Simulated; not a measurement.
# Ti2Ge2Gd2, PBEsol with spin-orbit coupling: a self-consistent calculation at fixed positions

Program: an electronic-structure code (development build), plane waves with its own PAW datasets. The cell is strained, with displaced atoms. It was generated, and needn't be a real material.

## Input

Lengths are in Å, energies in eV and positions fractional. Keys for the starting density, mixing and convergence are left out.

```yaml
crystal:
  lattice:
    - [4.040094, -0.054113, -0.125373]
    - [-0.054113, 4.047338, -0.013946]
    - [-0.23802, -0.026476, 7.66375]
  atoms:
    - { symbol: Ti, position: [0.750898, 0.20861, 0.999732], spin: 1, spin_axis: [-0.83578, -0.26963, 0.4783] }
    - { symbol: Ti, position: [0.252095, 0.76214, 0.002552], spin: 1, spin_axis: [-0.83578, -0.26963, 0.4783] }
    - { symbol: Ge, position: [0.242646, 0.219446, 0.268748] }
    - { symbol: Ge, position: [0.729301, 0.702403, 0.738765] }
    - { symbol: Gd, position: [0.266379, 0.165603, 0.652889], spin: 7, spin_axis: [-0.83578, -0.26963, 0.4783] }
    - { symbol: Gd, position: [0.767374, 0.757909, 0.353414], spin: 7, spin_axis: [-0.83578, -0.26963, 0.4783] }
kpoints:
  mp_grid: { grid: [5, 5, 3], shift: [0.0, 0.5, 0.5] }
magnetization:
  noncollinear: true
  spin_orbit: true
scf:
  occupations: { method: fermi_dirac }
hamiltonian:
  pseudopotentials: { kind: paw_fr }
  xc: pbesol
basis:
  ecutwfc: 420
```

## Result

- Free energy: -31934.5456 eV per cell, -5322.4243 eV per atom (its zero depends on the PAW datasets)
- Energy extrapolated to zero smearing: -31934.4528 eV per cell
- Valence electrons: 88
- k-points at the start of the run: 75
- Spin: spinor wavefunctions
- Total spin moment of the cell: about (-11.1, 7.7, 2.9) μB

Electrons near each atom are the smooth valence density's integral over a sphere (radii in Å: Ti 1.40, Ge 1.40, Gd 1.40). The spheres may overlap, only waves up to 11 Å⁻¹ are summed, and the values aren't ionic charges. The spin moments are the program's own, under a smooth weight round each atom that overlaps its neighbours', so an atom can show some of a neighbour's spin and they needn't add up to the total.

| Atom | Electrons | Spin moment (x, y, z), μB |
|---|---|---|
| Ti 1 | 10.82 | 0.24, -0.18, -0.08 |
| Ti 2 | 10.82 | 0.24, -0.18, -0.08 |
| Ge 3 | 13.16 | 0.00, 0.00, 0.00 |
| Ge 4 | 13.17 | 0.00, 0.00, 0.00 |
| Gd 5 | 15.84 | -5.38, 3.75, 1.41 |
| Gd 6 | 15.83 | -5.36, 3.80, 1.40 |

Long-wave Fourier components of the smooth valence density, as its integral over the cell times exp(-iG·r), in electrons:

| h k l | d, Å | Re | Im |
|---|---|---|---|
| 0 0 1 | 7.652 | 0.35 | 0.28 |
| 0 1 0 | 4.046 | 9.05 | 1.74 |
| 1 0 0 | 4.033 | -0.96 | -0.10 |
| 0 0 2 | 3.826 | -12.1 | 1.08 |
| 1 0 -1 | 3.663 | 1.92 | 4.13 |
| 0 1 -1 | 3.589 | 1.42 | 0.14 |
| 0 1 1 | 3.565 | -3.49 | -1.24 |
| 1 0 1 | 3.480 | -2.24 | -3.74 |
| 1 -1 0 | 2.896 | 23.2 | -8.13 |
| 1 0 -2 | 2.866 | 16.3 | -1.64 |
| 1 1 0 | 2.818 | -22.8 | -7.53 |
| 0 1 -2 | 2.791 | 15.0 | 3.92 |
| 0 1 2 | 2.769 | -11.9 | -2.79 |
| 1 -1 -1 | 2.744 | -29.5 | 6.37 |

This state isn't known to be the ground state.
